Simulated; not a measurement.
# Ni2C4H4, PBE: a self-consistent calculation at fixed positions

Program: an electronic-structure code (development build), plane waves with its own PAW datasets. The cell is a known structure type with other elements put in, at an estimated volume. It was generated, and needn't be a real material.

## Input

Lengths are in Å, energies in eV and positions fractional. Keys for the starting density, mixing and convergence are left out.

```yaml
crystal:
  lattice:
    - [3.05616531, 0.0, 0.0]
    - [-3.05616629, 5.29343714, 0.0]
    - [0.0, 0.0, 4.50195007]
  atoms:
    - { symbol: Ni, position: [0.0, 0.0, 0.0], spin: 2.0 }
    - { symbol: Ni, position: [0.0, 0.5, 0.0], spin: 2.0 }
    - { symbol: C, position: [0.3333, 0.33335, 0.2153], spin: 0.0 }
    - { symbol: C, position: [0.3333, 0.83335, 0.2153], spin: 0.0 }
    - { symbol: C, position: [0.6667, 0.16665, 0.7847], spin: 0.0 }
    - { symbol: C, position: [0.6667, 0.66665, 0.7847], spin: 0.0 }
    - { symbol: H, position: [0.3333, 0.33335, 0.4537], spin: 0.0 }
    - { symbol: H, position: [0.3333, 0.83335, 0.4537], spin: 0.0 }
    - { symbol: H, position: [0.6667, 0.16665, 0.5463], spin: 0.0 }
    - { symbol: H, position: [0.6667, 0.66665, 0.5463], spin: 0.0 }
kpoints:
  mp_grid: { grid: [7, 4, 4], shift: [0.0, 0.5, 0.0] }
magnetization:
  spin_polarized: true
scf:
  occupations: { method: gaussian, width: 0.0234 }
hamiltonian:
  pseudopotentials: { kind: paw }
  xc: pbe
basis:
  ecutwfc: 420
```

## Result

- Free energy: -12736.7870 eV per cell, -1273.6787 eV per atom (its zero depends on the PAW datasets)
- Energy extrapolated to zero smearing: -12736.7864 eV per cell
- Valence electrons: 56
- k-points at the start of the run: 56
- Spin: collinear, with every site's spin moment under 0.01 μB

Electrons near each atom are the smooth valence density's integral over a sphere (radii in Å: Ni 1.38, C 1.06, H 0.66). The spheres may overlap, only waves up to 11 Å⁻¹ are summed, and the values aren't ionic charges.

| Atom | Electrons |
|---|---|
| Ni 1 | 18.46 |
| Ni 2 | 18.46 |
| C 3 | 3.80 |
| C 4 | 3.80 |
| C 5 | 3.80 |
| C 6 | 3.80 |
| H 7 | 0.90 |
| H 8 | 0.90 |
| H 9 | 0.90 |
| H 10 | 0.90 |

Long-wave Fourier components of the smooth valence density, as its integral over the cell times exp(-iG·r), in electrons:

| h k l | d, Å | Re | Im |
|---|---|---|---|
| 0 0 1 | 4.502 | 30.9 | 0.00 |
| 0 2 0 | 2.647 | 20.3 | 0.00 |
| 1 -2 0 | 2.647 | 20.3 | 0.00 |
| 1 0 0 | 2.647 | 20.3 | 0.00 |
| 0 2 1 | 2.282 | 29.0 | 0.00 |
| 0 2 -1 | 2.282 | 17.5 | 0.00 |
| 1 -2 1 | 2.282 | 29.1 | 0.00 |
| 1 -2 -1 | 2.282 | 17.5 | 0.00 |
| 1 0 1 | 2.282 | 17.5 | 0.00 |
| 1 0 -1 | 2.282 | 29.1 | 0.00 |
| 0 0 2 | 2.251 | 18.9 | 0.00 |
| 0 2 2 | 1.715 | 18.9 | 0.00 |
| 0 2 -2 | 1.715 | 18.5 | 0.00 |
| 1 -2 2 | 1.715 | 18.9 | 0.00 |

This state isn't known to be the ground state.
